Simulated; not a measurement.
# Al3N3B, PBE: a self-consistent calculation at fixed positions

Program: an electronic-structure code (development build), plane waves with its own PAW datasets. The cell is a known structure type with other elements put in, at an estimated volume. It was generated, and needn't be a real material.

## Input

Lengths are in Å, energies in eV and positions fractional. Keys for the starting density, mixing and convergence are left out.

```yaml
crystal:
  lattice:
    - [3.08436, 0.0, 0.0]
    - [0.0, 3.124544, 0.0]
    - [0.0, 0.0, 7.678245]
  atoms:
    - { symbol: Al, position: [0.0, 0.0, 0.0] }
    - { symbol: Al, position: [0.5, 0.5, 0.267] }
    - { symbol: Al, position: [0.5, 0.5, 0.733] }
    - { symbol: "N", position: [0.5, 0.5, 0.0] }
    - { symbol: "N", position: [0.0, 0.0, 0.3263] }
    - { symbol: "N", position: [0.0, 0.0, 0.6737] }
    - { symbol: B, position: [0.0, 0.0, 0.5] }
kpoints:
  mp_grid: { grid: [6, 6, 3], shift: [0.0, 0.0, 0.0] }
magnetization:
  spin_polarized: false
scf:
  occupations: { method: fermi_dirac }
  lower_state_search: "off"
hamiltonian:
  pseudopotentials: { kind: paw }
  xc: pbe
basis:
  ecutwfc: 420
```

## Result

- Free energy: -2920.4948 eV per cell, -417.2135 eV per atom (its zero depends on the PAW datasets)
- Energy extrapolated to zero smearing: -2920.4651 eV per cell
- Valence electrons: 27
- k-points at the start of the run: 32
- Spin: not polarised

Electrons near each atom are the smooth valence density's integral over a sphere (radii in Å: Al 1.40, N 1.02, B 1.15). The spheres may overlap, only waves up to 11 Å⁻¹ are summed, and the values aren't ionic charges.

| Atom | Electrons |
|---|---|
| Al 1 | 2.27 |
| Al 2 | 2.30 |
| Al 3 | 2.30 |
| N 4 | 4.92 |
| N 5 | 5.17 |
| N 6 | 5.17 |
| B 7 | 4.43 |

Long-wave Fourier components of the smooth valence density, as its integral over the cell times exp(-iG·r), in electrons:

| h k l | d, Å | Re | Im |
|---|---|---|---|
| 0 0 1 | 7.678 | -0.49 | 0.00 |
| 0 0 2 | 3.839 | 0.34 | 0.00 |
| 0 1 0 | 3.124 | 4.28 | 0.00 |
| 1 0 0 | 3.084 | 4.25 | 0.00 |
| 0 1 1 | 2.894 | -7.09 | 0.00 |
| 0 1 -1 | 2.894 | -7.09 | 0.00 |
| 1 0 1 | 2.862 | -7.04 | 0.00 |
| 1 0 -1 | 2.862 | -7.04 | 0.00 |
| 0 0 3 | 2.559 | 8.10 | 0.00 |
| 0 1 2 | 2.423 | -4.98 | 0.00 |
| 0 1 -2 | 2.423 | -4.98 | 0.00 |
| 1 0 2 | 2.405 | -4.96 | 0.00 |
| 1 0 -2 | 2.405 | -4.96 | 0.00 |
| 1 1 0 | 2.195 | 7.87 | 0.00 |

This state isn't known to be the ground state.
